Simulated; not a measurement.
# FeMo2B2, PBE with spin-orbit coupling: a self-consistent calculation at fixed positions

Program: an electronic-structure code (development build), plane waves with its own PAW datasets. The cell is a known structure type with other elements put in, then strained and with its atoms displaced. It was generated, and needn't be a real material.

## Input

Lengths are in Å, energies in eV and positions fractional. Keys for the starting density, mixing and convergence are left out.

```yaml
crystal:
  lattice:
    - [-0.02524, -0.013222, 3.207527]
    - [3.532899, -2.269632, 1.585165]
    - [3.580969, 2.305107, -1.64128]
  atoms:
    - { symbol: Fe, position: [0.001246, 0.00019, 0.998675], spin: 4, spin_axis: [-0.00787, -0.00412, 0.99996] }
    - { symbol: Mo, position: [0.497166, 0.701331, 0.703069], spin: 2, spin_axis: [-0.00787, -0.00412, 0.99996] }
    - { symbol: Mo, position: [0.502356, 0.307123, 0.300752], spin: 2, spin_axis: [-0.00787, -0.00412, 0.99996] }
    - { symbol: B, position: [0.803111, 0.697486, 0.303121] }
    - { symbol: B, position: [0.198483, 0.307431, 0.704885] }
kpoints:
  mp_grid: { grid: [7, 5, 5], shift: [0.0, 0.0, 0.5] }
magnetization:
  noncollinear: true
  spin_orbit: true
scf:
  occupations: { method: fermi_dirac, width: 0.0109 }
hamiltonian:
  pseudopotentials: { kind: paw_fr }
  xc: pbe
basis:
  ecutwfc: 420
```

## Result

- Free energy: -14709.1439 eV per cell, -2941.8288 eV per atom (its zero depends on the PAW datasets)
- Energy extrapolated to zero smearing: -14709.1434 eV per cell
- Valence electrons: 50
- k-points at the start of the run: 175
- Spin: spinor wavefunctions
- Total spin moment of the cell: about (0.0, 0.0, 0.1) μB

Electrons near each atom are the smooth valence density's integral over a sphere (radii in Å: Fe 1.40, Mo 1.40, B 1.15). The spheres may overlap, only waves up to 11 Å⁻¹ are summed, and the values aren't ionic charges. The spin moments are the program's own, under a smooth weight round each atom that overlaps its neighbours', so an atom can show some of a neighbour's spin and they needn't add up to the total.

| Atom | Electrons | Spin moment (x, y, z), μB |
|---|---|---|
| Fe 1 | 16.59 | 0.00, -0.01, 0.09 |
| Mo 2 | 12.96 | 0.00, 0.00, 0.00 |
| Mo 3 | 12.95 | 0.00, 0.00, 0.00 |
| B 4 | 3.26 | 0.00, 0.00, 0.00 |
| B 5 | 3.26 | 0.00, 0.00, 0.00 |

Long-wave Fourier components of the smooth valence density, as the integral over the cell of the density times exp(-iG·r), in electrons:

| h k l | d, Å | Re | Im |
|---|---|---|---|
| 0 0 1 | 3.857 | 6.02 | 0.21 |
| 0 1 0 | 3.822 | 5.42 | 0.17 |
| 0 1 1 | 3.557 | 1.55 | 0.51 |
| 1 0 -1 | 2.941 | 13.0 | -0.18 |
| 1 1 0 | 2.907 | 13.7 | -0.18 |
| 1 1 -1 | 2.634 | -1.91 | -0.01 |
| 1 0 0 | 2.614 | -1.85 | -0.11 |
| 0 1 -1 | 2.281 | 18.9 | -0.26 |
| 1 0 -2 | 2.136 | 17.3 | 0.00 |
| 1 -1 -1 | 2.113 | 16.9 | 0.19 |
| 0 1 2 | 2.112 | 16.2 | -0.23 |
| 1 1 1 | 2.099 | 16.5 | -0.30 |
| 1 2 0 | 2.098 | 16.4 | -0.48 |
| 0 2 1 | 2.095 | 16.0 | -0.42 |

This state isn't known to be the ground state.
